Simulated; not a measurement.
# Sb2Na2Ti2O, r2SCAN with spin-orbit coupling: a self-consistent calculation at fixed positions

Program: an electronic-structure code (development build), plane waves with its own PAW datasets. The cell matches entry 1521710 of the Crystallography Open Database, at 0.972 times its volume per atom.

## Input

Lengths are in Å, energies in eV and positions fractional. Keys for the starting density, mixing and convergence are left out.

```yaml
crystal:
  lattice:
    - [0.0, 4.113593, 0.0]
    - [4.113593, 0.0, 0.0]
    - [2.056797, 2.056797, -8.201196]
  atoms:
    - { symbol: Sb, position: [0.12149, 0.12149, 0.75702] }
    - { symbol: Sb, position: [0.87851, 0.87851, 0.24298] }
    - { symbol: Na, position: [0.3188, 0.3188, 0.3624] }
    - { symbol: Na, position: [0.6812, 0.6812, 0.6376] }
    - { symbol: Ti, position: [0.5, 0.0, 0.0], spin: 1, spin_axis: [0.23637, 0.23637, -0.94248] }
    - { symbol: Ti, position: [0.0, 0.5, 0.0], spin: 1, spin_axis: [0.23637, 0.23637, -0.94248] }
    - { symbol: O, position: [0.5, 0.5, 0.0] }
kpoints:
  mp_grid: { grid: [5, 5, 3], shift: [0.0, 0.0, 0.0] }
magnetization:
  noncollinear: true
  spin_orbit: true
scf:
  occupations: { method: fermi_dirac, width: 0.1275 }
hamiltonian:
  pseudopotentials: { kind: paw_fr }
  xc: r2scan
basis:
  ecutwfc: 500
```

## Result

- Free energy: -21535.6689 eV per cell, -3076.5241 eV per atom (its zero depends on the PAW datasets)
- Energy extrapolated to zero smearing: -21535.6035 eV per cell
- Valence electrons: 78
- k-points at the start of the run: 24
- Spin: spinor wavefunctions
- Total spin moment of the cell: about (0.3, 0.3, -1.3) μB

Electrons near each atom are the smooth valence density's integral over a sphere (radii in Å: Sb 1.40, Na 1.40, Ti 1.40, O 0.95). The spheres may overlap, only waves up to 11 Å⁻¹ are summed, and the values aren't ionic charges. The spin moments are the program's own, under a smooth weight round each atom that overlaps its neighbours', so an atom can show some of a neighbour's spin and they needn't add up to the total.

| Atom | Electrons | Spin moment (x, y, z), μB |
|---|---|---|
| Sb 1 | 13.34 | 0.00, 0.00, 0.01 |
| Sb 2 | 13.34 | 0.00, 0.00, 0.01 |
| Na 3 | 8.31 | 0.00, 0.00, 0.00 |
| Na 4 | 8.31 | 0.00, 0.00, 0.00 |
| Ti 5 | 11.09 | 0.13, 0.13, -0.51 |
| Ti 6 | 11.09 | 0.13, 0.13, -0.51 |
| O 7 | 5.77 | 0.02, 0.02, -0.06 |

Long-wave Fourier components of the smooth valence density, as its integral over the cell times exp(-iG·r), in electrons:

| h k l | d, Å | Re | Im |
|---|---|---|---|
| 0 0 1 | 8.201 | 18.1 | 0.00 |
| 0 0 2 | 4.101 | -1.62 | 0.00 |
| 0 1 1 | 3.990 | 4.64 | 0.00 |
| 1 0 1 | 3.990 | 4.64 | 0.00 |
| 0 1 0 | 3.990 | 4.64 | 0.00 |
| 1 0 0 | 3.990 | 4.64 | 0.00 |
| 0 1 2 | 3.287 | -4.05 | 0.00 |
| 1 0 2 | 3.287 | -4.05 | 0.00 |
| 0 1 -1 | 3.287 | -4.05 | 0.00 |
| 1 0 -1 | 3.287 | -4.05 | 0.00 |
| 1 -1 0 | 2.909 | 20.8 | 0.00 |
| 1 1 1 | 2.909 | 20.8 | 0.00 |
| 1 1 2 | 2.741 | -16.9 | 0.00 |
| 1 -1 1 | 2.741 | -16.9 | 0.00 |

This state isn't known to be the ground state.
